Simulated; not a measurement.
# Rb4I3O12, a composed functional: a self-consistent calculation at fixed positions

Program: an electronic-structure code (development build), plane waves with its own PAW datasets. The cell is a crystal's, with a point defect. It was generated, and needn't be a real material.

## Input

Lengths are in Å, energies in eV and positions fractional. Keys for the starting density, mixing and convergence are left out.

```yaml
crystal:
  lattice:
    - [8.988244, 4.578096, -0.059726]
    - [0.11586, 8.924471, 0.000716]
    - [-0.030042, 0.000358, 4.536851]
  atoms:
    - { symbol: Rb, position: [0.99444, 0.014553, 0.056584] }
    - { symbol: Rb, position: [0.993381, 0.528317, 0.987444] }
    - { symbol: Rb, position: [0.476261, 0.269717, 0.966178] }
    - { symbol: Rb, position: [0.483971, 0.737281, 0.995307] }
    - { symbol: I, position: [0.257196, 0.127711, 0.501216] }
    - { symbol: I, position: [0.75695, 0.365201, 0.545936] }
    - { symbol: I, position: [0.776468, 0.858042, 0.462067] }
    - { symbol: O, position: [0.231458, 0.114431, 0.007148] }
    - { symbol: O, position: [0.256673, 0.61464, 0.064398] }
    - { symbol: O, position: [0.719208, 0.415506, 0.007896] }
    - { symbol: O, position: [0.754638, 0.867771, 0.056453] }
    - { symbol: O, position: [0.022915, 0.245832, 0.478916] }
    - { symbol: O, position: [0.980801, 0.802209, 0.374365] }
    - { symbol: O, position: [0.509255, 0.003956, 0.476455] }
    - { symbol: O, position: [0.518049, 0.463796, 0.494233] }
    - { symbol: O, position: [0.241717, 0.394043, 0.528081] }
    - { symbol: O, position: [0.241737, 0.862166, 0.476094] }
    - { symbol: O, position: [0.738592, 0.136756, 0.56735] }
    - { symbol: O, position: [0.747958, 0.607921, 0.506099] }
kpoints:
  mp_grid: { grid: [2, 3, 4], shift: [0.5, 0.0, 0.5] }
magnetization:
  spin_polarized: false
scf:
  occupations: { method: fermi_dirac }
  lower_state_search: "off"
hamiltonian:
  pseudopotentials: { kind: paw }
  xc:
    exchange: { pbe: { weight: 1.0, kappa: 0.854, mu: 0.1808 } }
    correlation: pbesol
total_charge: 1
basis:
  ecutwfc: 420
```

## Result

- Free energy: -42240.9715 eV per cell, -2223.2090 eV per atom (its zero depends on the PAW datasets)
- Energy extrapolated to zero smearing: -42240.5820 eV per cell
- Valence electrons: 158
- k-points at the start of the run: 12
- Spin: not polarised

Electrons near each atom are the smooth valence density's integral over a sphere (radii in Å: Rb 1.40, I 1.40, O 0.95). The spheres may overlap, only waves up to 11 Å⁻¹ are summed, and the values aren't ionic charges.

| Atom | Electrons |
|---|---|
| Rb 1 | 7.50 |
| Rb 2 | 7.46 |
| Rb 3 | 7.46 |
| Rb 4 | 7.45 |
| I 5 | 14.71 |
| I 6 | 14.83 |
| I 7 | 15.23 |
| O 8 | 5.42 |
| O 9 | 5.11 |
| O 10 | 5.43 |
| O 11 | 5.62 |
| O 12 | 5.47 |
| O 13 | 5.52 |
| O 14 | 5.41 |
| O 15 | 5.32 |
| O 16 | 5.26 |
| O 17 | 5.21 |
| O 18 | 5.46 |
| O 19 | 5.46 |

Long-wave Fourier components of the smooth valence density, as its integral over the cell times exp(-iG·r), in electrons:

| h k l | d, Å | Re | Im |
|---|---|---|---|
| 1 0 0 | 8.928 | 2.16 | 14.8 |
| 1 1 0 | 8.065 | -7.11 | -8.01 |
| 0 1 0 | 7.900 | 8.12 | -10.1 |
| 2 1 0 | 5.012 | -12.1 | 10.9 |
| 1 -1 0 | 4.893 | 16.2 | -14.2 |
| 0 0 1 | 4.537 | -33.0 | -6.81 |
| 2 0 0 | 4.464 | -34.0 | 3.75 |
| 1 2 0 | 4.461 | -33.9 | 0.08 |
| 1 0 -1 | 4.066 | 1.04 | -5.48 |
| 2 2 0 | 4.033 | -2.18 | -13.0 |
| 1 0 1 | 4.023 | -3.35 | -18.7 |
| 1 1 -1 | 3.964 | 2.08 | 4.81 |
| 0 2 0 | 3.950 | -0.03 | 13.1 |
| 0 1 1 | 3.945 | 3.26 | 3.99 |

This state isn't known to be the ground state.
